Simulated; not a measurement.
# La4B4Au4, LDA: a self-consistent calculation at fixed positions

Program: an electronic-structure code (development build), plane waves with its own PAW datasets. The cell is a known structure type with other elements put in, at an estimated volume. It was generated, and needn't be a real material.

## Input

Lengths are in Å, energies in eV and positions fractional. Keys for the starting density, mixing and convergence are left out.

```yaml
crystal:
  lattice:
    - [2.106738, 3.648982, 0.0]
    - [-2.106747, 3.648982, 0.0]
    - [0.0, 0.0, 15.289571]
  atoms:
    - { symbol: La, position: [0.0, 0.0, 0.0] }
    - { symbol: La, position: [0.0, 0.0, 0.5] }
    - { symbol: B, position: [0.33333, 0.33334, 0.1128] }
    - { symbol: B, position: [0.66667, 0.66666, 0.6128] }
    - { symbol: B, position: [0.33333, 0.33334, 0.3872] }
    - { symbol: B, position: [0.66667, 0.66666, 0.8872] }
    - { symbol: Au, position: [0.33333, 0.33334, 0.65742] }
    - { symbol: Au, position: [0.66667, 0.66666, 0.15742] }
    - { symbol: Au, position: [0.33333, 0.33334, 0.84258] }
    - { symbol: Au, position: [0.66667, 0.66666, 0.34258] }
    - { symbol: La, position: [0.0, 0.0, 0.25] }
    - { symbol: La, position: [0.0, 0.0, 0.75] }
kpoints:
  mp_grid: { grid: [5, 5, 2], shift: [0.0, 0.0, 0.0] }
magnetization:
  spin_polarized: false
scf:
  occupations: { method: gaussian, width: 0.2781 }
  lower_state_search: "off"
hamiltonian:
  pseudopotentials: { kind: paw }
  xc: lda
basis:
  ecutwfc: 420
```

## Result

- Free energy: -76361.9475 eV per cell, -6363.4956 eV per atom (its zero depends on the PAW datasets)
- Energy extrapolated to zero smearing: -76361.6884 eV per cell
- Valence electrons: 132
- k-points at the start of the run: 10
- Spin: not polarised

Electrons near each atom are the smooth valence density's integral over a sphere (radii in Å: La 1.40, B 1.15, Au 1.40). The spheres may overlap, only waves up to 11 Å⁻¹ are summed, and the values aren't ionic charges.

| Atom | Electrons |
|---|---|
| La 1 | 8.18 |
| La 2 | 8.18 |
| B 3 | 2.36 |
| B 4 | 2.36 |
| B 5 | 2.36 |
| B 6 | 2.36 |
| Au 7 | 18.07 |
| Au 8 | 18.07 |
| Au 9 | 18.07 |
| Au 10 | 18.07 |
| La 11 | 8.50 |
| La 12 | 8.50 |

Long-wave Fourier components of the smooth valence density, as its integral over the cell times exp(-iG·r), in electrons:

| h k l | d, Å | Re | Im |
|---|---|---|---|
| 0 0 2 | 7.645 | -26.2 | 0.00 |
| 0 0 4 | 3.822 | -22.4 | 0.00 |
| 1 1 0 | 3.649 | -9.20 | 0.00 |
| 1 0 0 | 3.649 | -9.20 | 0.00 |
| 0 1 0 | 3.649 | -9.20 | 0.00 |
| 1 1 1 | 3.549 | -34.7 | 0.00 |
| 1 1 -1 | 3.549 | 34.7 | 0.00 |
| 0 1 1 | 3.549 | 34.7 | 0.00 |
| 0 1 -1 | 3.549 | -34.7 | 0.00 |
| 1 0 1 | 3.549 | 34.7 | 0.00 |
| 1 0 -1 | 3.549 | -34.7 | 0.00 |
| 1 1 2 | 3.293 | 9.35 | 0.00 |
| 1 1 -2 | 3.293 | 9.35 | 0.00 |
| 0 1 2 | 3.293 | 9.35 | 0.00 |

This state isn't known to be the ground state.
